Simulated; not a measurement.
# CrCl2O2H4, r2SCAN +U: a self-consistent calculation at fixed positions

Program: an electronic-structure code (development build), plane waves with its own PAW datasets. The cell is a known structure type with other elements put in, at an estimated volume. It was generated, and needn't be a real material.

## Input

Lengths are in Å, energies in eV and positions fractional. Keys for the starting density, mixing and convergence are left out.

```yaml
crystal:
  lattice:
    - [3.666613, 4.232162, 0.0]
    - [3.666613, -4.232162, 0.0]
    - [0.537698, 0.0, -3.563781]
  atoms:
    - { symbol: Cr, position: [0.0, 0.0, 0.0] }
    - { symbol: Cl, position: [0.23723, 0.23723, 0.4412] }
    - { symbol: Cl, position: [0.76277, 0.76277, 0.5588] }
    - { symbol: O, position: [0.2342, 0.7658, 0.0] }
    - { symbol: O, position: [0.7658, 0.2342, 0.0] }
    - { symbol: H, position: [0.40955, 0.80195, 0.977] }
    - { symbol: H, position: [0.19805, 0.59045, 0.023] }
    - { symbol: H, position: [0.59045, 0.19805, 0.023] }
    - { symbol: H, position: [0.80195, 0.40955, 0.977] }
kpoints:
  mp_grid: { grid: [3, 3, 5], shift: [0.5, 0.5, 0.5] }
magnetization:
  spin_polarized: true
scf:
  occupations: { method: methfessel_paxton, width: 0.0981 }
hamiltonian:
  pseudopotentials: { kind: paw }
  xc: r2scan
  hubbard:
    projectors: all-electron-ortho-atomic
    sites:
      - { species: Cr, l: d, u_eff: 2.28 }
      - { species: O, l: p, u_eff: 0.0 }
    v: [{ species: [Cr, O], l: [d, p], v: 1.36, r_cut: 2.379 }]
basis:
  ecutwfc: 500
```

## Result

- Free energy: -6755.2036 eV per cell, -750.5782 eV per atom (its zero depends on the PAW datasets)
- Energy extrapolated to zero smearing: -6755.2036 eV per cell
- Valence electrons: 44
- k-points at the start of the run: 23 (the crystal's symmetry wasn't imposed)
- Spin: collinear
- Total spin moment of the cell: about 4.0 μB

Electrons near each atom are the smooth valence density's integral over a sphere (radii in Å: Cr 1.40, Cl 1.28, O 0.95, H 0.66). The spheres may overlap, only waves up to 11 Å⁻¹ are summed, and the values aren't ionic charges. The spin moments are the program's own, from other spheres that don't overlap.

| Atom | Electrons | Spin moment, μB |
|---|---|---|
| Cr 1 | 13.35 | 3.07 |
| Cl 2 | 6.30 | 0.03 |
| Cl 3 | 6.30 | 0.03 |
| O 4 | 6.07 | 0.00 |
| O 5 | 6.07 | 0.00 |
| H 6 | 1.03 | 0.00 |
| H 7 | 1.03 | 0.00 |
| H 8 | 1.03 | 0.00 |
| H 9 | 1.03 | 0.00 |

Long-wave Fourier components of the smooth valence density, as the integral over the cell of the density times exp(-iG·r), in electrons:

| h k l | d, Å | Re | Im |
|---|---|---|---|
| 0 1 0 | 5.507 | 13.3 | 0.00 |
| 1 0 0 | 5.507 | 13.3 | 0.00 |
| 1 -1 0 | 4.232 | 8.84 | 0.00 |
| 1 1 0 | 3.626 | 12.3 | 0.00 |
| 0 0 1 | 3.564 | 13.9 | 0.00 |
| 0 1 1 | 3.160 | 6.65 | 0.00 |
| 1 0 1 | 3.160 | 6.65 | 0.00 |
| 0 1 -1 | 2.848 | 11.4 | 0.00 |
| 1 0 -1 | 2.848 | 11.4 | 0.00 |
| 1 1 1 | 2.755 | 23.4 | 0.00 |
| 0 2 0 | 2.753 | -6.09 | 0.00 |
| 2 0 0 | 2.753 | -6.09 | 0.00 |
| 1 -1 1 | 2.726 | -6.40 | 0.00 |
| 1 -1 -1 | 2.726 | -6.40 | 0.00 |

This state isn't known to be the ground state.
